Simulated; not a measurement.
# Zr6Ag4, a composed functional: a self-consistent calculation at fixed positions

Program: an electronic-structure code (development build), plane waves with its own PAW datasets. The cell is a known structure type with other elements put in, at an estimated volume, with no exact symmetry. It was generated, and needn't be a real material.

## Input

Lengths are in Å, energies in eV and positions fractional. Keys for the starting density, mixing and convergence are left out.

```yaml
crystal:
  lattice:
    - [7.28120535, -0.05136484, 0.00193386]
    - [-0.05136484, 7.28159111, 0.06458676]
    - [0.00103206, 0.03446506, 3.81001909]
  atoms:
    - { symbol: Zr, position: [0.115664, 0.697554, 0.482174] }
    - { symbol: Zr, position: [0.271407, 0.138728, 0.51343] }
    - { symbol: Zr, position: [0.806971, 0.348501, 0.474345] }
    - { symbol: Zr, position: [0.647529, 0.819773, 0.530669] }
    - { symbol: Ag, position: [0.391219, 0.887347, 0.987085] }
    - { symbol: Ag, position: [0.143495, 0.366932, 0.015192] }
    - { symbol: Ag, position: [0.659669, 0.147917, 0.98038] }
    - { symbol: Ag, position: [0.848362, 0.606832, 0.998099] }
    - { symbol: Zr, position: [0.977602, 0.994731, 0.954252] }
    - { symbol: Zr, position: [0.468177, 0.478307, 0.995163] }
kpoints:
  mp_grid: { grid: [3, 3, 5], shift: [0.0, 0.0, 0.0] }
magnetization:
  spin_polarized: false
scf:
  occupations: { method: fermi_dirac }
  lower_state_search: "off"
hamiltonian:
  pseudopotentials: { kind: paw }
  xc: { exchange: { pbe: 0.52, b88: 0.48 }, correlation: pbe }
basis:
  ecutwfc: 420
```

## Result

- Free energy: -55538.2791 eV per cell, -5553.8279 eV per atom (its zero depends on the PAW datasets)
- Energy extrapolated to zero smearing: -55538.0504 eV per cell
- Valence electrons: 148
- k-points at the start of the run: 23
- Spin: not polarised

Electrons near each atom are the smooth valence density's integral over a sphere (radii in Å: Zr 1.40, Ag 1.40). The spheres may overlap, only waves up to 11 Å⁻¹ are summed, and the values aren't ionic charges.

| Atom | Electrons |
|---|---|
| Zr 1 | 9.99 |
| Zr 2 | 10.09 |
| Zr 3 | 10.13 |
| Zr 4 | 10.02 |
| Ag 5 | 18.41 |
| Ag 6 | 18.46 |
| Ag 7 | 18.48 |
| Ag 8 | 18.51 |
| Zr 9 | 10.16 |
| Zr 10 | 10.04 |

Long-wave Fourier components of the smooth valence density, as its integral over the cell times exp(-iG·r), in electrons:

| h k l | d, Å | Re | Im |
|---|---|---|---|
| 1 0 0 | 7.281 | 1.95 | 4.51 |
| 0 1 0 | 7.280 | 0.16 | -2.98 |
| 1 -1 0 | 5.185 | -17.1 | -2.68 |
| 1 1 0 | 5.112 | -19.4 | -5.62 |
| 0 0 1 | 3.810 | 43.0 | 4.15 |
| 2 0 0 | 3.640 | -11.1 | -2.04 |
| 0 2 0 | 3.640 | 0.19 | 4.02 |
| 0 1 1 | 3.401 | -4.03 | 0.01 |
| 1 0 1 | 3.376 | -6.22 | -0.09 |
| 1 0 -1 | 3.374 | -2.10 | 5.02 |
| 0 1 -1 | 3.351 | -1.23 | -12.1 |
| 2 -1 0 | 3.275 | 21.3 | -14.3 |
| 1 -2 0 | 3.274 | -22.1 | 4.77 |
| 2 1 0 | 3.238 | -16.6 | 12.0 |

This state isn't known to be the ground state.
